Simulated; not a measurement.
# CaPd2As2, a composed functional: a self-consistent calculation at fixed positions

Program: an electronic-structure code (development build), plane waves with its own PAW datasets. The cell is a known structure type with other elements put in, at an estimated volume. It was generated, and needn't be a real material.

## Input

Lengths are in Å, energies in eV and positions fractional. Keys for the starting density, mixing and convergence are left out.

```yaml
crystal:
  lattice:
    - [2.173709, 3.764973, 0.0]
    - [-2.173709, 3.764973, 0.0]
    - [0.0, 0.0, 7.142185]
  atoms:
    - { symbol: Ca, position: [0.0, 0.0, 0.0] }
    - { symbol: Pd, position: [0.3333, 0.3334, 0.6342] }
    - { symbol: Pd, position: [0.6667, 0.6666, 0.3658] }
    - { symbol: As, position: [0.3333, 0.3334, 0.2507] }
    - { symbol: As, position: [0.6667, 0.6666, 0.7493] }
kpoints:
  mp_grid: { grid: [3, 3, 2], shift: [0, 0, 0] }
magnetization:
  spin_polarized: false
scf:
  occupations: { method: methfessel_paxton, width: 0.0394 }
hamiltonian:
  pseudopotentials: { kind: paw }
  xc:
    exchange: pbe
    correlation: pbe
    exx: { coeff: 0.485, omega: 0.305 }
basis:
  ecutwfc: 420
```

## Result

The hybrid ran on the mesh above. Its free energy and density were then corrected to a 5×5×3 mesh, by adding the change that a PBE run showed between the two meshes.

- Free energy: -25493.1561 eV per cell, -5098.6312 eV per atom (its zero depends on the PAW datasets)
- Valence electrons: 76
- k-points at the start of the run: 8
- Spin: not polarised

Electrons near each atom are the smooth valence density's integral over a sphere (radii in Å: Ca 1.40, Pd 1.40, As 1.40). The spheres may overlap, only waves up to 11 Å⁻¹ are summed, and the values aren't ionic charges.

| Atom | Electrons |
|---|---|
| Ca 1 | 8.32 |
| Pd 2 | 17.20 |
| Pd 3 | 17.20 |
| As 4 | 13.93 |
| As 5 | 13.93 |

Long-wave Fourier components of the smooth valence density, as its integral over the cell times exp(-iG·r), in electrons:

| h k l | d, Å | Re | Im |
|---|---|---|---|
| 0 0 1 | 7.142 | -13.6 | 0.00 |
| 0 1 0 | 3.765 | -18.4 | 0.00 |
| 1 1 0 | 3.765 | -18.4 | 0.00 |
| 1 0 0 | 3.765 | -18.4 | 0.00 |
| 0 0 2 | 3.571 | -18.9 | 0.00 |
| 0 1 1 | 3.331 | 12.2 | 0.00 |
| 0 1 -1 | 3.331 | 16.5 | 0.00 |
| 1 1 1 | 3.331 | 16.5 | 0.00 |
| 1 1 -1 | 3.331 | 12.2 | 0.00 |
| 1 0 1 | 3.331 | 12.2 | 0.00 |
| 1 0 -1 | 3.331 | 16.5 | 0.00 |
| 0 1 2 | 2.591 | -2.42 | 0.00 |
| 0 1 -2 | 2.591 | 32.6 | 0.00 |
| 1 0 2 | 2.591 | -2.43 | 0.00 |

This state isn't known to be the ground state.
